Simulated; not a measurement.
# YbRu5Co, PBE +U: a self-consistent calculation at fixed positions

Program: an electronic-structure code (development build), plane waves with its own PAW datasets. The cell is a known structure type with other elements put in, at an estimated volume. It was generated, and needn't be a real material.

## Input

Lengths are in Å, energies in eV and positions fractional. Keys for the starting density, mixing and convergence are left out.

```yaml
crystal:
  lattice:
    - [3.900583, 0.0, 0.0]
    - [0.0, 3.900583, 0.0]
    - [0.0, 0.0, 6.359516]
  atoms:
    - { symbol: Yb, position: [0.0, 0.0, 0.0] }
    - { symbol: Ru, position: [0.5, 0.5, 0.0] }
    - { symbol: Ru, position: [0.5, 0.0, 0.30469] }
    - { symbol: Ru, position: [0.0, 0.5, 0.30469] }
    - { symbol: Ru, position: [0.5, 0.0, 0.69531] }
    - { symbol: Ru, position: [0.0, 0.5, 0.69531] }
    - { symbol: Co, position: [0.0, 0.0, 0.5] }
kpoints:
  mp_grid: { grid: [5, 5, 3], shift: [0.5, 0.5, 0.0] }
magnetization:
  spin_polarized: false
scf:
  occupations: { method: fermi_dirac }
hamiltonian:
  pseudopotentials: { kind: paw }
  xc: pbe
  hubbard:
    projectors: all-electron-ortho-atomic
    sites:
      - { species: Co, l: d, u_eff: 4.06 }
      - { species: Ru, l: d, u_eff: 2.58 }
basis:
  ecutwfc: 420
```

## Result

- Free energy: -48294.4175 eV per cell, -6899.2025 eV per atom (its zero depends on the PAW datasets)
- Energy extrapolated to zero smearing: -48294.2570 eV per cell
- Valence electrons: 121
- k-points at the start of the run: 12
- Spin: not polarised

Electrons near each atom are the smooth valence density's integral over a sphere (radii in Å: Yb 1.40, Ru 1.40, Co 1.39). The spheres may overlap, only waves up to 11 Å⁻¹ are summed, and the values aren't ionic charges.

| Atom | Electrons |
|---|---|
| Yb 1 | 22.66 |
| Ru 2 | 15.41 |
| Ru 3 | 15.54 |
| Ru 4 | 15.54 |
| Ru 5 | 15.54 |
| Ru 6 | 15.54 |
| Co 7 | 18.22 |

Eigenvalues of the Hubbard occupation matrices (for one spin):

- Ru 2 4d: 0.67 0.67 0.73 0.75 0.86
- Ru 3 4d: 0.72 0.73 0.73 0.73 0.78
- Ru 4 4d: 0.72 0.73 0.73 0.73 0.78
- Ru 5 4d: 0.72 0.73 0.73 0.73 0.78
- Ru 6 4d: 0.72 0.73 0.73 0.73 0.78
- Co 7 3d: 0.62 0.72 0.72 0.92 0.94

Long-wave Fourier components of the smooth valence density, as its integral over the cell times exp(-iG·r), in electrons:

| h k l | d, Å | Re | Im |
|---|---|---|---|
| 0 0 1 | 6.359 | 1.01 | 0.00 |
| 0 1 0 | 3.901 | 21.1 | 0.00 |
| 1 0 0 | 3.901 | 21.1 | 0.00 |
| 0 1 1 | 3.325 | -6.42 | 0.00 |
| 0 1 -1 | 3.325 | -6.42 | 0.00 |
| 1 0 1 | 3.325 | -6.42 | 0.00 |
| 1 0 -1 | 3.325 | -6.42 | 0.00 |
| 0 0 2 | 3.180 | 8.77 | 0.00 |
| 1 1 0 | 2.758 | 0.90 | 0.00 |
| 1 -1 0 | 2.758 | 0.90 | 0.00 |
| 1 1 1 | 2.530 | 22.1 | 0.00 |
| 1 1 -1 | 2.530 | 22.1 | 0.00 |
| 1 -1 1 | 2.530 | 22.1 | 0.00 |
| 1 -1 -1 | 2.530 | 22.1 | 0.00 |

This state isn't known to be the ground state.
